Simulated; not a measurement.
# Be7B2, r2SCAN: a self-consistent calculation at fixed positions

Program: an electronic-structure code (development build), plane waves with its own PAW datasets. The cell is a crystal's, with a point defect. It was generated, and needn't be a real material.

## Input

Lengths are in Å, energies in eV and positions fractional. Keys for the starting density, mixing and convergence are left out.

```yaml
crystal:
  lattice:
    - [3.353645, 0.003497, -0.09804]
    - [0.003497, 3.246888, 0.049455]
    - [-0.205159, 0.103491, 7.293095]
  atoms:
    - { symbol: Be, position: [0.988993, 0.941541, 0.005072] }
    - { symbol: Be, position: [0.006926, 0.556064, 0.483915] }
    - { symbol: Be, position: [0.422916, 0.002071, 0.525871] }
    - { symbol: B, position: [0.992514, 0.473675, 0.138502] }
    - { symbol: B, position: [0.500307, 0.979924, 0.833779] }
    - { symbol: Be, position: [0.996214, 0.058706, 0.328091] }
    - { symbol: Be, position: [0.484474, 0.435273, 0.304571] }
    - { symbol: Be, position: [0.513974, 0.504523, 0.676456] }
    - { symbol: Be, position: [0.015839, 0.996565, 0.692573] }
kpoints:
  mp_grid: { grid: [5, 6, 3], shift: [0.0, 0.0, 0.5] }
magnetization:
  spin_polarized: false
scf:
  occupations: { method: fermi_dirac }
  lower_state_search: "off"
hamiltonian:
  pseudopotentials: { kind: paw }
  xc: r2scan
basis:
  ecutwfc: 500
```

## Result

- Free energy: -961.6173 eV per cell, -106.8464 eV per atom (its zero depends on the PAW datasets)
- Energy extrapolated to zero smearing: -961.5859 eV per cell
- Valence electrons: 20
- k-points at the start of the run: 46
- Spin: not polarised

Electrons near each atom are the smooth valence density's integral over a sphere (radii in Å: Be 1.31, B 1.15). The spheres may overlap, only waves up to 11 Å⁻¹ are summed, and the values aren't ionic charges.

| Atom | Electrons |
|---|---|
| Be 1 | 2.29 |
| Be 2 | 2.60 |
| Be 3 | 2.78 |
| B 4 | 2.81 |
| B 5 | 2.81 |
| Be 6 | 2.62 |
| Be 7 | 2.30 |
| Be 8 | 2.55 |
| Be 9 | 2.60 |

Long-wave Fourier components of the smooth valence density, as its integral over the cell times exp(-iG·r), in electrons:

| h k l | d, Å | Re | Im |
|---|---|---|---|
| 0 0 1 | 7.282 | -1.17 | 0.34 |
| 0 0 2 | 3.641 | -0.88 | -0.38 |
| 1 0 0 | 3.349 | 0.87 | -0.46 |
| 0 1 0 | 3.246 | 0.75 | -0.06 |
| 1 0 -1 | 3.112 | 0.66 | 3.14 |
| 0 1 1 | 2.998 | -0.60 | 2.57 |
| 1 0 1 | 2.979 | 0.73 | -1.92 |
| 0 1 -1 | 2.933 | 0.97 | -2.18 |
| 1 0 -2 | 2.539 | 0.70 | 1.36 |
| 0 1 2 | 2.459 | -0.10 | 1.99 |
| 0 0 3 | 2.427 | -0.91 | -0.49 |
| 1 0 2 | 2.397 | 0.53 | -1.41 |
| 0 1 -2 | 2.388 | -0.18 | -1.04 |
| 1 1 0 | 2.335 | -0.91 | -0.19 |

This state isn't known to be the ground state.
